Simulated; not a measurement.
# S2Li2Be2, PBE: a self-consistent calculation at fixed positions

Program: an electronic-structure code (development build), plane waves with its own PAW datasets. The cell is a known structure type with other elements put in, then strained and with its atoms displaced. It was generated, and needn't be a real material.

## Input

Lengths are in Å, energies in eV and positions fractional. Keys for the starting density, mixing and convergence are left out.

```yaml
crystal:
  lattice:
    - [3.743492, -0.049907, 0.051294]
    - [-0.049907, 3.725869, 0.0801]
    - [0.085089, 0.132873, 6.356446]
  atoms:
    - { symbol: S, position: [0.948048, 0.466874, 0.803252] }
    - { symbol: S, position: [0.467154, 0.975697, 0.208628] }
    - { symbol: Li, position: [0.015496, 0.470954, 0.344622] }
    - { symbol: Li, position: [0.543256, 0.978243, 0.640449] }
    - { symbol: Be, position: [0.998088, 0.973091, 0.009338] }
    - { symbol: Be, position: [0.481715, 0.560729, 0.023294] }
kpoints:
  mp_grid: { grid: [5, 5, 3], shift: [0.5, 0.5, 0.0] }
magnetization:
  spin_polarized: false
scf:
  occupations: { method: fermi_dirac }
  lower_state_search: "off"
hamiltonian:
  pseudopotentials: { kind: paw }
  xc: pbe
basis:
  ecutwfc: 420
```

## Result

- Free energy: -2400.6855 eV per cell, -400.1142 eV per atom (its zero depends on the PAW datasets)
- Energy extrapolated to zero smearing: -2400.6349 eV per cell
- Valence electrons: 22
- k-points at the start of the run: 38
- Spin: not polarised

Electrons near each atom are the smooth valence density's integral over a sphere (radii in Å: S 1.32, Li 1.40, Be 1.31). The spheres may overlap, only waves up to 11 Å⁻¹ are summed, and the values aren't ionic charges.

| Atom | Electrons |
|---|---|
| S 1 | 5.35 |
| S 2 | 5.47 |
| Li 3 | 2.63 |
| Li 4 | 2.57 |
| Be 5 | 1.97 |
| Be 6 | 2.12 |

Long-wave Fourier components of the smooth valence density, as its integral over the cell times exp(-iG·r), in electrons:

| h k l | d, Å | Re | Im |
|---|---|---|---|
| 0 0 1 | 6.350 | 2.83 | -0.55 |
| 1 0 0 | 3.741 | -0.01 | 0.69 |
| 0 1 0 | 3.722 | 0.06 | 0.20 |
| 0 1 1 | 3.273 | 0.27 | -2.12 |
| 1 0 1 | 3.264 | -1.81 | 2.37 |
| 1 0 -1 | 3.185 | 2.29 | -2.53 |
| 0 0 2 | 3.175 | -4.58 | -0.04 |
| 0 1 -1 | 3.153 | -0.87 | 2.62 |
| 1 -1 0 | 2.676 | -6.86 | 0.93 |
| 1 1 0 | 2.603 | -6.32 | -1.75 |
| 1 -1 -1 | 2.476 | 1.22 | -0.82 |
| 0 1 2 | 2.469 | 1.09 | -4.59 |
| 1 -1 1 | 2.456 | 1.24 | -0.48 |
| 1 0 2 | 2.455 | -0.06 | 4.75 |

This state isn't known to be the ground state.
